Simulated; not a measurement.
# As8Rh4, a composed functional: a self-consistent calculation at fixed positions

Program: an electronic-structure code (development build), plane waves with its own PAW datasets. The cell is a known structure type with other elements put in, at an estimated volume. It was generated, and needn't be a real material.

## Input

Lengths are in Å, energies in eV and positions fractional. Keys for the starting density, mixing and convergence are left out.

```yaml
crystal:
  lattice:
    - [6.20344895, 0.0, 0.0]
    - [0.0, 6.15093751, 0.0]
    - [-2.82872246, 0.0, 5.59483455]
  atoms:
    - { symbol: As, position: [0.16, 0.633, 0.373] }
    - { symbol: As, position: [0.84, 0.133, 0.127] }
    - { symbol: As, position: [0.84, 0.367, 0.627] }
    - { symbol: As, position: [0.16, 0.867, 0.873] }
    - { symbol: As, position: [0.35, 0.36, 0.173] }
    - { symbol: As, position: [0.65, 0.86, 0.327] }
    - { symbol: As, position: [0.65, 0.64, 0.827] }
    - { symbol: As, position: [0.35, 0.14, 0.673] }
    - { symbol: Rh, position: [0.277, 0.0, 0.288] }
    - { symbol: Rh, position: [0.723, 0.5, 0.212] }
    - { symbol: Rh, position: [0.723, 0.0, 0.712] }
    - { symbol: Rh, position: [0.277, 0.5, 0.788] }
kpoints:
  mp_grid: { grid: [3, 3, 3], shift: [0.5, 0.5, 0.5] }
magnetization:
  spin_polarized: false
scf:
  occupations: { method: fermi_dirac, width: 0.0311 }
  lower_state_search: "off"
hamiltonian:
  pseudopotentials: { kind: paw }
  xc: { exchange: r2scan, correlation: pbe }
basis:
  ecutwfc: 500
```

## Result

- Free energy: -64577.4066 eV per cell, -5381.4506 eV per atom (its zero depends on the PAW datasets)
- Energy extrapolated to zero smearing: -64577.4066 eV per cell
- Valence electrons: 188
- k-points at the start of the run: 10
- Spin: not polarised

Electrons near each atom are the smooth valence density's integral over a sphere (radii in Å: As 1.40, Rh 1.40). The spheres may overlap, only waves up to 11 Å⁻¹ are summed, and the values aren't ionic charges.

| Atom | Electrons |
|---|---|
| As 1 | 14.10 |
| As 2 | 14.10 |
| As 3 | 14.10 |
| As 4 | 14.10 |
| As 5 | 14.27 |
| As 6 | 14.27 |
| As 7 | 14.27 |
| As 8 | 14.27 |
| Rh 9 | 16.61 |
| Rh 10 | 16.61 |
| Rh 11 | 16.61 |
| Rh 12 | 16.61 |

Long-wave Fourier components of the smooth valence density, as its integral over the cell times exp(-iG·r), in electrons:

| h k l | d, Å | Re | Im |
|---|---|---|---|
| 1 0 0 | 5.536 | -12.6 | 0.00 |
| 0 1 1 | 4.139 | -4.29 | 0.00 |
| 0 1 -1 | 4.139 | -4.29 | 0.00 |
| 1 1 0 | 4.115 | 0.18 | 0.00 |
| 1 -1 0 | 4.115 | -0.18 | 0.00 |
| 1 1 -1 | 4.020 | 31.3 | 0.00 |
| 1 -1 -1 | 4.020 | 31.3 | 0.00 |
| 1 0 -2 | 3.129 | -7.62 | 0.00 |
| 0 2 0 | 3.075 | 32.1 | 0.00 |
| 1 1 1 | 2.885 | 12.3 | 0.00 |
| 1 -1 1 | 2.885 | 12.3 | 0.00 |
| 0 0 2 | 2.797 | -58.6 | 0.00 |
| 1 1 -2 | 2.789 | 13.8 | 0.00 |
| 1 -1 -2 | 2.789 | -13.8 | 0.00 |

This state isn't known to be the ground state.
